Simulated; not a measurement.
# Ge2Hf2O8, PBE with spin-orbit coupling: a self-consistent calculation at fixed positions

Program: an electronic-structure code (development build), plane waves with its own PAW datasets. The cell is strained, with displaced atoms. It was generated, and needn't be a real material.

## Input

Lengths are in Å, energies in eV and positions fractional. Keys for the starting density, mixing and convergence are left out.

```yaml
crystal:
  lattice:
    - [-0.054222, 4.906095, -0.033224]
    - [4.915113, -0.054222, -0.088238]
    - [2.525698, 2.461802, -5.296487]
  atoms:
    - { symbol: Ge, position: [0.999047, 0.973311, 0.013065] }
    - { symbol: Ge, position: [0.751577, 0.245181, 0.498918] }
    - { symbol: Hf, position: [0.511048, 0.502472, 0.986996] }
    - { symbol: Hf, position: [0.243266, 0.750063, 0.504684] }
    - { symbol: O, position: [0.273455, 0.335172, 0.825083] }
    - { symbol: O, position: [0.10132, 0.187662, 0.33233] }
    - { symbol: O, position: [0.915311, 0.802668, 0.838386] }
    - { symbol: O, position: [0.579334, 0.509795, 0.33113] }
    - { symbol: O, position: [0.503415, 0.894018, 0.670839] }
    - { symbol: O, position: [0.659855, 0.09259, 0.165187] }
    - { symbol: O, position: [0.84092, 0.441873, 0.678544] }
    - { symbol: O, position: [0.197441, 0.76564, 0.152835] }
kpoints:
  mp_grid: { grid: [4, 4, 4], shift: [0.5, 0.0, 0.5] }
magnetization:
  noncollinear: true
  spin_orbit: true
scf:
  occupations: { method: fermi_dirac }
hamiltonian:
  pseudopotentials: { kind: paw_fr }
  xc: pbe
basis:
  ecutwfc: 420
```

## Result

- Free energy: -44619.4858 eV per cell, -3718.2905 eV per atom (its zero depends on the PAW datasets)
- Energy extrapolated to zero smearing: -44619.4858 eV per cell
- Valence electrons: 128
- k-points at the start of the run: 32
- Spin: spinor wavefunctions, with every site's spin moment under 0.01 μB

Electrons near each atom are the smooth valence density's integral over a sphere (radii in Å: Ge 1.40, Hf 1.40, O 0.95). The spheres may overlap, only waves up to 11 Å⁻¹ are summed, and the values aren't ionic charges.

| Atom | Electrons |
|---|---|
| Ge 1 | 14.87 |
| Ge 2 | 14.67 |
| Hf 3 | 24.17 |
| Hf 4 | 24.02 |
| O 5 | 5.79 |
| O 6 | 5.83 |
| O 7 | 5.84 |
| O 8 | 5.78 |
| O 9 | 5.86 |
| O 10 | 5.79 |
| O 11 | 5.80 |
| O 12 | 5.88 |

Long-wave Fourier components of the smooth valence density, as the integral over the cell of the density times exp(-iG·r), in electrons:

| h k l | d, Å | Re | Im |
|---|---|---|---|
| 0 0 1 | 5.233 | 0.87 | 1.93 |
| 0 1 1 | 4.510 | -10.3 | -9.68 |
| 1 0 1 | 4.466 | -9.49 | 7.84 |
| 1 0 0 | 4.417 | -8.79 | -7.27 |
| 0 1 0 | 4.386 | -9.56 | 11.4 |
| 1 -1 0 | 3.510 | 0.11 | -3.77 |
| 1 1 1 | 3.432 | 0.19 | -0.63 |
| 1 -1 -1 | 2.937 | 49.9 | -3.89 |
| 1 1 2 | 2.918 | 53.3 | 1.21 |
| 0 1 2 | 2.894 | 0.56 | 0.42 |
| 1 -1 1 | 2.894 | 51.9 | -2.88 |
| 1 0 2 | 2.862 | -3.17 | -6.34 |
| 1 1 0 | 2.825 | 49.6 | 0.00 |
| 1 0 -1 | 2.824 | -4.10 | 6.03 |

This state isn't known to be the ground state.
